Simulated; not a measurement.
# Pt2Sb2Mn2, PBE: a self-consistent calculation at fixed positions

Program: an electronic-structure code (development build), plane waves with its own PAW datasets. The cell is strained, with displaced atoms. It was generated, and needn't be a real material.

## Input

Lengths are in Å, energies in eV and positions fractional. Keys for the starting density, mixing and convergence are left out.

```yaml
crystal:
  lattice:
    - [-3.042129, -0.011637, 3.043215]
    - [3.047446, 0.019647, 3.048532]
    - [0.031284, 6.088651, 0.00801]
  atoms:
    - { symbol: Pt, position: [0.998215, 0.370961, 0.25527] }
    - { symbol: Pt, position: [0.528801, 0.033903, 0.799568] }
    - { symbol: Sb, position: [0.979648, 0.98913, 0.002985] }
    - { symbol: Sb, position: [0.540104, 0.406943, 0.477771] }
    - { symbol: Mn, position: [0.089421, 0.931548, 0.527246] }
    - { symbol: Mn, position: [0.496606, 0.542476, 0.994602] }
kpoints:
  mp_grid: { grid: [4, 4, 3], shift: [0.5, 0.0, 0.0] }
magnetization:
  spin_polarized: true
  magnetic_field: 217.38
scf:
  occupations: { method: cold, width: 0.0171 }
hamiltonian:
  pseudopotentials: { kind: paw }
  xc: pbe
basis:
  ecutwfc: 420
```

## Result

- Free energy: -45811.2859 eV per cell, -7635.2143 eV per atom (its zero depends on the PAW datasets)
- Energy extrapolated to zero smearing: -45811.2859 eV per cell
- Valence electrons: 96
- k-points at the start of the run: 24
- Spin: collinear
- Total spin moment of the cell: about 8.0 μB

Electrons near each atom are the smooth valence density's integral over a sphere (radii in Å: Pt 1.40, Sb 1.40, Mn 1.40). The spheres may overlap, only waves up to 11 Å⁻¹ are summed, and the values aren't ionic charges. The spin moments are the program's own, from other spheres that don't overlap.

| Atom | Electrons | Spin moment, μB |
|---|---|---|
| Pt 1 | 17.54 | 0.09 |
| Pt 2 | 17.56 | 0.14 |
| Sb 3 | 13.75 | -0.02 |
| Sb 4 | 13.40 | -0.03 |
| Mn 5 | 14.21 | 3.76 |
| Mn 6 | 14.40 | 3.61 |

Long-wave Fourier components of the smooth valence density, as its integral over the cell times exp(-iG·r), in electrons:

| h k l | d, Å | Re | Im |
|---|---|---|---|
| 0 0 1 | 6.088 | 4.66 | -0.03 |
| 0 1 0 | 4.310 | 5.20 | -10.2 |
| 1 0 0 | 4.303 | -1.42 | 0.10 |
| 0 1 1 | 3.533 | -6.97 | 26.4 |
| 1 0 -1 | 3.523 | -4.81 | 26.8 |
| 1 0 1 | 3.505 | -5.96 | -16.3 |
| 0 1 -1 | 3.503 | 9.30 | -18.3 |
| 1 1 0 | 3.046 | 20.1 | -3.16 |
| 1 -1 0 | 3.045 | 12.0 | -4.30 |
| 0 0 2 | 3.044 | 17.9 | 6.50 |
| 1 -1 -1 | 2.734 | -3.87 | 19.2 |
| 1 1 1 | 2.727 | -12.5 | -1.94 |
| 1 1 -1 | 2.721 | 7.87 | 0.56 |
| 1 -1 1 | 2.712 | 11.8 | 14.6 |

This state isn't known to be the ground state.
